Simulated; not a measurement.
# Ho2Sn2Se8Cd2, BLYP: a self-consistent calculation at fixed positions

Program: an electronic-structure code (development build), plane waves with its own PAW datasets. The cell is a slab in vacuum. It was generated, and needn't be a real material.

## Input

Lengths are in Å, energies in eV and positions fractional. Keys for the starting density, mixing and convergence are left out.

```yaml
crystal:
  lattice:
    - [10.474456, 0.0, 0.0]
    - [-0.020923, -6.135985, 0.0]
    - [0.0, 0.0, 16.109727]
  atoms:
    - { symbol: Ho, position: [0.507944, 0.461982, 0.131639] }
    - { symbol: Ho, position: [0.011243, 0.46975, 0.137653] }
    - { symbol: Sn, position: [0.266439, 0.059492, 0.243916] }
    - { symbol: Sn, position: [0.754429, 0.863602, 0.037947] }
    - { symbol: Se, position: [0.239125, 0.453103, 0.038738] }
    - { symbol: Se, position: [0.752307, 0.23711, 0.072524] }
    - { symbol: Se, position: [0.420685, 0.004862, 0.151414] }
    - { symbol: Se, position: [0.611907, 0.272507, 0.317038] }
    - { symbol: Se, position: [0.050275, 0.972437, 0.163061] }
    - { symbol: Se, position: [0.904987, 0.315171, 0.32143] }
    - { symbol: Se, position: [0.745667, 0.705578, 0.159455] }
    - { symbol: Se, position: [0.249632, 0.44453, 0.230935] }
    - { symbol: Cd, position: [0.257238, 0.973997, 0.044568] }
    - { symbol: Cd, position: [0.744332, 0.040334, 0.2582] }
kpoints:
  mp_grid: { grid: [2, 3, 1], shift: [0.0, 0.5, 0.0] }
magnetization:
  spin_polarized: false
scf:
  occupations: { method: fermi_dirac }
  lower_state_search: "off"
hamiltonian:
  pseudopotentials: { kind: paw }
  xc: blyp
basis:
  ecutwfc: 420
```

## Result

- Free energy: -95144.9997 eV per cell, -6796.0714 eV per atom (its zero depends on the PAW datasets)
- Energy extrapolated to zero smearing: -95144.2704 eV per cell
- Valence electrons: 238
- k-points at the start of the run: 4
- Spin: not polarised

Electrons near each atom are the smooth valence density's integral over a sphere (radii in Å: Ho 1.40, Sn 1.40, Se 1.40, Cd 1.40). The spheres may overlap, only waves up to 11 Å⁻¹ are summed, and the values aren't ionic charges.

| Atom | Electrons |
|---|---|
| Ho 1 | 18.81 |
| Ho 2 | 18.82 |
| Sn 3 | 12.57 |
| Sn 4 | 12.59 |
| Se 5 | 14.91 |
| Se 6 | 15.16 |
| Se 7 | 15.41 |
| Se 8 | 15.04 |
| Se 9 | 15.00 |
| Se 10 | 14.77 |
| Se 11 | 15.40 |
| Se 12 | 15.09 |
| Cd 13 | 18.67 |
| Cd 14 | 19.00 |

Long-wave Fourier components of the smooth valence density, as its integral over the cell times exp(-iG·r), in electrons:

| h k l | d, Å | Re | Im |
|---|---|---|---|
| 0 0 1 | 16.110 | 103 | -167 |
| 1 0 0 | 10.474 | 0.53 | 6.26 |
| 1 0 1 | 8.781 | 9.98 | -17.0 |
| 1 0 -1 | 8.781 | -12.0 | -15.8 |
| 0 0 2 | 8.055 | -38.4 | -93.8 |
| 1 0 2 | 6.385 | -17.9 | -12.1 |
| 1 0 -2 | 6.385 | 15.7 | -14.4 |
| 0 1 0 | 6.136 | 8.52 | -40.0 |
| 0 1 1 | 5.734 | -31.8 | 3.23 |
| 0 1 -1 | 5.734 | 38.2 | 14.0 |
| 0 0 3 | 5.370 | -13.7 | -21.5 |
| 1 -1 0 | 5.302 | -8.35 | 2.13 |
| 1 1 0 | 5.287 | -2.64 | 8.80 |
| 2 0 0 | 5.237 | -51.4 | -0.65 |

This state isn't known to be the ground state.
